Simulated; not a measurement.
# Ga3Mg3La3, a composed functional: a self-consistent calculation at fixed positions

Program: an electronic-structure code (development build), plane waves with its own PAW datasets. The cell is a slab in vacuum. It was generated, and needn't be a real material.

## Input

Lengths are in Å, energies in eV and positions fractional. Keys for the starting density, mixing and convergence are left out.

```yaml
crystal:
  lattice:
    - [4.657812, 0.0, 0.0]
    - [0.093616, -7.664747, 0.0]
    - [0.0, 0.0, 15.817273]
  atoms:
    - { symbol: Ga, position: [0.489033, 0.316075, 0.299045] }
    - { symbol: Ga, position: [0.476138, 0.309066, 0.015881] }
    - { symbol: Ga, position: [0.983304, 0.810122, 0.160793] }
    - { symbol: Mg, position: [0.503099, 0.70485, 0.253527] }
    - { symbol: Mg, position: [0.522971, 0.696621, 0.052554] }
    - { symbol: Mg, position: [0.50263, 0.048692, 0.156232] }
    - { symbol: La, position: [0.998835, 0.535693, 0.39951] }
    - { symbol: La, position: [0.981607, 0.033552, 0.335588] }
    - { symbol: La, position: [0.983885, 0.382423, 0.162328] }
kpoints:
  mp_grid: { grid: [4, 3, 1], shift: [0.5, 0.0, 0.0] }
magnetization:
  spin_polarized: false
scf:
  occupations: { method: gaussian, width: 0.0178 }
  lower_state_search: "off"
hamiltonian:
  pseudopotentials: { kind: paw }
  xc:
    exchange: { pbe: { weight: 1.0, kappa: 0.675, mu: 0.1761 } }
    correlation: pbesol
basis:
  ecutwfc: 420
```

## Result

- Free energy: -35700.7751 eV per cell, -3966.7528 eV per atom (its zero depends on the PAW datasets)
- Energy extrapolated to zero smearing: -35700.7735 eV per cell
- Valence electrons: 102
- k-points at the start of the run: 6
- Spin: not polarised

Electrons near each atom are the smooth valence density's integral over a sphere (radii in Å: Ga 1.40, Mg 1.40, La 1.40). The spheres may overlap, only waves up to 11 Å⁻¹ are summed, and the values aren't ionic charges.

| Atom | Electrons |
|---|---|
| Ga 1 | 11.97 |
| Ga 2 | 11.67 |
| Ga 3 | 11.93 |
| Mg 4 | 8.90 |
| Mg 5 | 8.74 |
| Mg 6 | 8.88 |
| La 7 | 8.15 |
| La 8 | 8.16 |
| La 9 | 8.18 |

Long-wave Fourier components of the smooth valence density, as the integral over the cell of the density times exp(-iG·r), in electrons:

| h k l | d, Å | Re | Im |
|---|---|---|---|
| 0 0 1 | 15.817 | 21.9 | -69.8 |
| 0 0 2 | 7.909 | -15.0 | -11.4 |
| 0 1 0 | 7.665 | -8.33 | -2.45 |
| 0 1 1 | 6.898 | 2.29 | 1.65 |
| 0 1 -1 | 6.898 | -1.14 | -0.04 |
| 0 1 2 | 5.504 | 2.67 | -11.1 |
| 0 1 -2 | 5.504 | -19.3 | 3.46 |
| 0 0 3 | 5.272 | 8.12 | -6.06 |
| 1 0 0 | 4.657 | -15.5 | 1.79 |
| 1 0 1 | 4.468 | -16.4 | 5.34 |
| 1 0 -1 | 4.468 | -20.4 | -4.63 |
| 0 1 3 | 4.344 | -8.27 | -14.1 |
| 0 1 -3 | 4.344 | -14.8 | -19.5 |
| 1 0 2 | 4.013 | -3.22 | 2.69 |

This state isn't known to be the ground state.
